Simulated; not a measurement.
# Sr3Fe2Cl2O5C, a composed functional: a self-consistent calculation at fixed positions

Program: an electronic-structure code (development build), plane waves with its own PAW datasets. The cell is a crystal's, with a point defect. It was generated, and needn't be a real material.

## Input

Lengths are in Å, energies in eV and positions fractional. Keys for the starting density, mixing and convergence are left out.

```yaml
crystal:
  lattice:
    - [0.013755, 3.951662, -0.002208]
    - [3.93925, 0.013755, -0.010172]
    - [2.00719, 1.989371, -11.904076]
  atoms:
    - { symbol: Sr, position: [0.507677, 0.528207, 0.005804] }
    - { symbol: Sr, position: [0.331971, 0.33312, 0.30954] }
    - { symbol: Sr, position: [0.658922, 0.658264, 0.675949] }
    - { symbol: Fe, position: [0.089085, 0.095751, 0.829346] }
    - { symbol: Fe, position: [0.945535, 0.918704, 0.150265] }
    - { symbol: Cl, position: [0.205433, 0.206211, 0.58447] }
    - { symbol: Cl, position: [0.749446, 0.797566, 0.423131] }
    - { symbol: O, position: [0.998937, 0.01255, 0.996041] }
    - { symbol: O, position: [0.618754, 0.05183, 0.823744] }
    - { symbol: O, position: [0.080187, 0.607581, 0.804764] }
    - { symbol: O, position: [0.419613, 0.907879, 0.179025] }
    - { symbol: O, position: [0.907322, 0.412993, 0.173481] }
    - { symbol: C, position: [0.336998, 0.657372, 0.500276] }
kpoints:
  mp_grid: { grid: [5, 5, 2], shift: [0.0, 0.0, 0.0] }
magnetization:
  spin_polarized: false
scf:
  occupations: { method: fermi_dirac }
  lower_state_search: "off"
hamiltonian:
  pseudopotentials: { kind: paw }
  xc: { exchange: r2scan, correlation: pbe }
basis:
  ecutwfc: 500
```

## Result

- Free energy: -24900.8977 eV per cell, -1915.4537 eV per atom (its zero depends on the PAW datasets)
- Energy extrapolated to zero smearing: -24900.7136 eV per cell
- Valence electrons: 110
- k-points at the start of the run: 26
- Spin: not polarised

Electrons near each atom are the smooth valence density's integral over a sphere (radii in Å: Sr 1.40, Fe 1.40, Cl 1.28, O 0.95, C 1.06). The spheres may overlap, only waves up to 11 Å⁻¹ are summed, and the values aren't ionic charges.

| Atom | Electrons |
|---|---|
| Sr 1 | 7.97 |
| Sr 2 | 8.11 |
| Sr 3 | 8.15 |
| Fe 4 | 16.06 |
| Fe 5 | 16.27 |
| Cl 6 | 6.41 |
| Cl 7 | 6.50 |
| O 8 | 5.71 |
| O 9 | 5.69 |
| O 10 | 5.70 |
| O 11 | 5.71 |
| O 12 | 5.71 |
| C 13 | 3.75 |

Long-wave Fourier components of the smooth valence density, as its integral over the cell times exp(-iG·r), in electrons:

| h k l | d, Å | Re | Im |
|---|---|---|---|
| 0 0 1 | 11.898 | 18.7 | 1.12 |
| 0 0 2 | 5.949 | -14.3 | -4.12 |
| 0 0 3 | 3.966 | -25.6 | -5.25 |
| 1 0 1 | 3.899 | 18.0 | 4.30 |
| 1 0 0 | 3.897 | 16.0 | -3.47 |
| 0 1 1 | 3.889 | 18.2 | -0.78 |
| 0 1 0 | 3.883 | 16.3 | 3.79 |
| 1 0 2 | 3.538 | 1.10 | -1.14 |
| 1 0 -1 | 3.535 | 9.90 | 0.82 |
| 0 1 2 | 3.535 | 5.50 | 5.24 |
| 0 1 -1 | 3.521 | 8.11 | -2.69 |
| 0 1 3 | 3.042 | -12.0 | -3.77 |
| 1 0 3 | 3.042 | -13.7 | -1.83 |
| 1 0 -2 | 3.039 | -14.8 | 3.09 |

This state isn't known to be the ground state.
